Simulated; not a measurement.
# B2Er, HSE06: a self-consistent calculation at fixed positions

Program: an electronic-structure code (development build), plane waves with its own PAW datasets. The cell is a known structure type with other elements put in, at an estimated volume. It was generated, and needn't be a real material.

## Input

Lengths are in Å, energies in eV and positions fractional. Keys for the starting density, mixing and convergence are left out.

```yaml
crystal:
  lattice:
    - [0.0, 3.55995663, 0.0]
    - [3.55995663, 0.0, 0.0]
    - [1.77997832, 1.77997832, -3.03342013]
  atoms:
    - { symbol: B, position: [0.388, 0.388, 0.224] }
    - { symbol: B, position: [0.612, 0.612, 0.776] }
    - { symbol: Er, position: [0.0, 0.0, 0.0], spin: 3.0 }
kpoints:
  mp_grid: { grid: [4, 4, 4], shift: [0, 0, 0] }
magnetization:
  spin_polarized: true
scf:
  occupations: { method: fermi_dirac, width: 0.0374 }
hamiltonian:
  pseudopotentials: { kind: paw }
  xc: hse06
basis:
  ecutwfc: 420
```

## Result

The hybrid ran on the mesh above. Its free energy and density were then corrected to a 6×6×6 mesh, by adding the change that a PBE run showed between the two meshes.

- Free energy: -12397.2600 eV per cell, -4132.4200 eV per atom (its zero depends on the PAW datasets)
- Valence electrons: 28
- Spin: collinear
- Total spin moment of the cell: about 3.3 μB

Electrons near each atom are the smooth valence density's integral over a sphere (radii in Å: B 1.15, Er 1.40). The spheres may overlap, only waves up to 11 Å⁻¹ are summed, and the values aren't ionic charges. The spin moments are the program's own, from other spheres that don't overlap.

| Atom | Electrons | Spin moment, μB |
|---|---|---|
| B 1 | 3.31 | 0.04 |
| B 2 | 3.31 | 0.04 |
| Er 3 | 20.12 | 3.03 |

Long-wave Fourier components of the smooth valence density, as its integral over the cell times exp(-iG·r), in electrons:

| h k l | d, Å | Re | Im |
|---|---|---|---|
| 0 1 0 | 3.070 | 12.3 | 0.00 |
| 1 0 0 | 3.070 | 12.3 | 0.00 |
| 0 1 1 | 3.070 | 12.3 | 0.00 |
| 1 0 1 | 3.070 | 12.3 | 0.00 |
| 0 0 1 | 3.033 | 15.1 | 0.00 |
| 1 1 1 | 2.517 | 14.7 | 0.00 |
| 1 -1 0 | 2.517 | 14.7 | 0.00 |
| 1 1 0 | 1.937 | 10.0 | 0.00 |
| 1 1 2 | 1.937 | 10.0 | 0.00 |
| 1 -1 1 | 1.937 | 10.0 | 0.00 |
| 1 -1 -1 | 1.937 | 10.0 | 0.00 |
| 0 2 1 | 1.780 | 9.27 | 0.00 |
| 2 0 1 | 1.780 | 9.27 | 0.00 |
| 0 1 -1 | 1.758 | 8.53 | 0.00 |

This state isn't known to be the ground state. A hybrid can settle in a wrong state on a partly filled d or f shell, so these values are doubtful.
